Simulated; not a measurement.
# CrK15F16, PBE +U: a self-consistent calculation at fixed positions

Program: an electronic-structure code (development build), plane waves with its own PAW datasets. The cell is a crystal's, with a point defect. It was generated, and needn't be a real material.

## Input

Lengths are in Å, energies in eV and positions fractional. Keys for the starting density, mixing and convergence are left out.

```yaml
crystal:
  lattice:
    - [-5.38453487, 5.38453487, 5.38453487]
    - [5.38453487, -5.38453487, 5.38453487]
    - [5.38453487, 5.38453487, -5.38453487]
  atoms:
    - { symbol: Cr, position: [0.0, 0.0, 0.0], spin: 3.0 }
    - { symbol: K, position: [0.0, 0.25, 0.75] }
    - { symbol: K, position: [0.0, 0.5, 0.5] }
    - { symbol: K, position: [0.0, 0.75, 0.25] }
    - { symbol: K, position: [0.25, 0.0, 0.75] }
    - { symbol: K, position: [0.25, 0.25, 0.5] }
    - { symbol: K, position: [0.25, 0.5, 0.25] }
    - { symbol: K, position: [0.25, 0.75, 0.0] }
    - { symbol: K, position: [0.5, 0.0, 0.5] }
    - { symbol: K, position: [0.5, 0.25, 0.25] }
    - { symbol: K, position: [0.5, 0.5, 0.0] }
    - { symbol: K, position: [0.5, 0.75, 0.75] }
    - { symbol: K, position: [0.75, 0.0, 0.25] }
    - { symbol: K, position: [0.75, 0.25, 0.0] }
    - { symbol: K, position: [0.75, 0.5, 0.75] }
    - { symbol: K, position: [0.75, 0.75, 0.5] }
    - { symbol: F, position: [0.5, 0.5, 0.5] }
    - { symbol: F, position: [0.5, 0.75, 0.25] }
    - { symbol: F, position: [0.5, 0.0, 0.0] }
    - { symbol: F, position: [0.5, 0.25, 0.75] }
    - { symbol: F, position: [0.75, 0.5, 0.25] }
    - { symbol: F, position: [0.740648598, 0.740648598, 0.0] }
    - { symbol: F, position: [0.740648598, 0.0, 0.740648598] }
    - { symbol: F, position: [0.75, 0.25, 0.5] }
    - { symbol: F, position: [0.0, 0.5, 0.0] }
    - { symbol: F, position: [0.0, 0.740648598, 0.740648598] }
    - { symbol: F, position: [0.0, 0.0, 0.5] }
    - { symbol: F, position: [0.0, 0.259351402, 0.259351402] }
    - { symbol: F, position: [0.25, 0.5, 0.75] }
    - { symbol: F, position: [0.25, 0.75, 0.5] }
    - { symbol: F, position: [0.259351402, 0.0, 0.259351402] }
    - { symbol: F, position: [0.259351402, 0.259351402, 0.0] }
kpoints:
  mp_grid: { grid: [3, 3, 3], shift: [0.5, 0.5, 0.5] }
magnetization:
  spin_polarized: true
scf:
  occupations: { method: gaussian, width: 0.0752 }
hamiltonian:
  pseudopotentials: { kind: paw }
  xc: pbe
  hubbard:
    projectors: all-electron-ortho-atomic
    sites: [{ species: Cr, l: d, u_eff: 3.44 }]
basis:
  ecutwfc: 420
total_charge: 2
```

## Result

- Free energy: -39419.8588 eV per cell, -1231.8706 eV per atom (its zero depends on the PAW datasets)
- Energy extrapolated to zero smearing: -39419.8230 eV per cell
- Valence electrons: 259
- k-points at the start of the run: 14 (the crystal's symmetry wasn't imposed)
- Spin: collinear

Electrons near each atom are the smooth valence density's integral over a sphere (radii in Å: Cr 1.40, K 1.40, F 0.96). The spheres may overlap, only waves up to 11 Å⁻¹ are summed, and the values aren't ionic charges. The spin moments are the program's own, from other spheres that don't overlap.

| Atom | Electrons | Spin moment, μB |
|---|---|---|
| Cr 1 | 12.20 | 3.82 |
| K 2 | 7.85 | 0.00 |
| K 3 | 7.86 | 0.00 |
| K 4 | 7.85 | 0.00 |
| K 5 | 7.85 | 0.00 |
| K 6 | 7.86 | 0.00 |
| K 7 | 7.85 | 0.00 |
| K 8 | 7.86 | 0.00 |
| K 9 | 7.86 | 0.00 |
| K 10 | 7.85 | 0.00 |
| K 11 | 7.86 | 0.00 |
| K 12 | 7.85 | 0.00 |
| K 13 | 7.85 | 0.00 |
| K 14 | 7.86 | 0.00 |
| K 15 | 7.85 | 0.00 |
| K 16 | 7.86 | 0.00 |
| F 17 | 6.65 | -0.09 |
| F 18 | 6.64 | -0.10 |
| F 19 | 6.65 | -0.09 |
| F 20 | 6.64 | -0.10 |
| F 21 | 6.64 | -0.10 |
| F 22 | 6.63 | -0.06 |
| F 23 | 6.64 | -0.02 |
| F 24 | 6.64 | -0.10 |
| F 25 | 6.65 | -0.09 |
| F 26 | 6.64 | -0.02 |
| F 27 | 6.65 | -0.09 |
| F 28 | 6.64 | -0.02 |
| F 29 | 6.64 | -0.10 |
| F 30 | 6.64 | -0.10 |
| F 31 | 6.64 | -0.02 |
| F 32 | 6.63 | -0.06 |

Eigenvalues of the Hubbard occupation matrices (spin up; spin down):

- Cr 1 3d: 0.19 0.99 0.99 0.99 0.99; 0.01 0.01 0.01 0.03 0.04

Long-wave Fourier components of the smooth valence density, as its integral over the cell times exp(-iG·r), in electrons:

| h k l | d, Å | Re | Im |
|---|---|---|---|
| 0 0 1 | 7.615 | 2.94 | 0.00 |
| 0 1 0 | 7.615 | 2.98 | 0.00 |
| 0 1 -1 | 7.615 | 2.98 | 0.00 |
| 1 0 0 | 7.615 | 2.98 | 0.00 |
| 1 0 -1 | 7.615 | 2.99 | 0.00 |
| 1 -1 0 | 7.615 | 2.94 | 0.00 |
| 1 1 -1 | 5.385 | 4.56 | 0.00 |
| 1 -1 1 | 5.385 | 4.42 | 0.00 |
| 1 -1 -1 | 5.385 | 4.42 | 0.00 |
| 0 1 1 | 4.396 | 2.94 | 0.00 |
| 0 1 -2 | 4.396 | 2.95 | 0.00 |
| 0 2 -1 | 4.396 | 3.01 | 0.00 |
| 1 0 1 | 4.396 | 2.94 | 0.00 |
| 1 0 -2 | 4.396 | 2.94 | 0.00 |

This state isn't known to be the ground state.
